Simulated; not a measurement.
# U2Si4, a composed functional: a self-consistent calculation at fixed positions

Program: an electronic-structure code (development build), plane waves with its own PAW datasets. The cell matches entry 1530705 of the Crystallography Open Database, at 1.008 times its volume per atom.

## Input

Lengths are in Å, energies in eV and positions fractional. Keys for the starting density, mixing and convergence are left out.

```yaml
crystal:
  lattice:
    - [0.0, 3.932145, 0.0]
    - [3.932145, 0.0, 0.0]
    - [1.966073, 1.966073, -7.095307]
  atoms:
    - { symbol: U, position: [0.0, 0.0, 0.0] }
    - { symbol: U, position: [0.75, 0.25, 0.5] }
    - { symbol: Si, position: [0.41, 0.41, 0.18] }
    - { symbol: Si, position: [0.16, 0.66, 0.68] }
    - { symbol: Si, position: [0.34, 0.84, 0.32] }
    - { symbol: Si, position: [0.59, 0.59, 0.82] }
kpoints:
  mp_grid: { grid: [3, 3, 2], shift: [0, 0, 0] }
magnetization:
  spin_polarized: false
scf:
  occupations: { method: fermi_dirac }
hamiltonian:
  pseudopotentials: { kind: paw }
  xc:
    exchange: hjs_pbesol
    correlation: pbesol
    exx: { coeff: 0.348, omega: 0.151 }
basis:
  ecutwfc: 420
```

## Result

The hybrid ran on the mesh above. Its free energy and density were then corrected to a 5×5×3 mesh, by adding the change that a PBEsol run showed between the two meshes.

- Free energy: -30454.4193 eV per cell, -5075.7365 eV per atom (its zero depends on the PAW datasets)
- Valence electrons: 44
- Spin: not polarised

Electrons near each atom are the smooth valence density's integral over a sphere (radii in Å: U 1.40, Si 1.40). The spheres may overlap, only waves up to 11 Å⁻¹ are summed, and the values aren't ionic charges.

| Atom | Electrons |
|---|---|
| U 1 | 10.81 |
| U 2 | 10.83 |
| Si 3 | 3.87 |
| Si 4 | 3.90 |
| Si 5 | 3.90 |
| Si 6 | 3.87 |

Long-wave Fourier components of the smooth valence density, as the integral over the cell of the density times exp(-iG·r), in electrons:

| h k l | d, Å | Re | Im |
|---|---|---|---|
| 0 1 0 | 3.789 | 4.40 | -4.41 |
| 0 1 1 | 3.789 | 4.40 | 4.41 |
| 1 0 0 | 3.789 | 4.40 | 4.41 |
| 1 0 1 | 3.789 | 4.40 | -4.41 |
| 0 0 2 | 3.548 | 9.52 | 0.00 |
| 0 1 -1 | 3.024 | 5.68 | 5.73 |
| 1 0 -1 | 3.024 | 5.68 | -5.73 |
| 0 1 2 | 3.024 | 5.67 | -5.73 |
| 1 0 2 | 3.024 | 5.67 | 5.73 |
| 1 -1 0 | 2.780 | -0.09 | 0.00 |
| 1 1 1 | 2.780 | -0.02 | 0.00 |
| 1 -1 1 | 2.589 | 8.94 | 0.00 |
| 1 -1 -1 | 2.589 | 8.94 | 0.00 |
| 1 1 0 | 2.589 | 8.94 | 0.00 |

A later search on this cell and these settings reached a lower state, so the state above isn't the ground state.
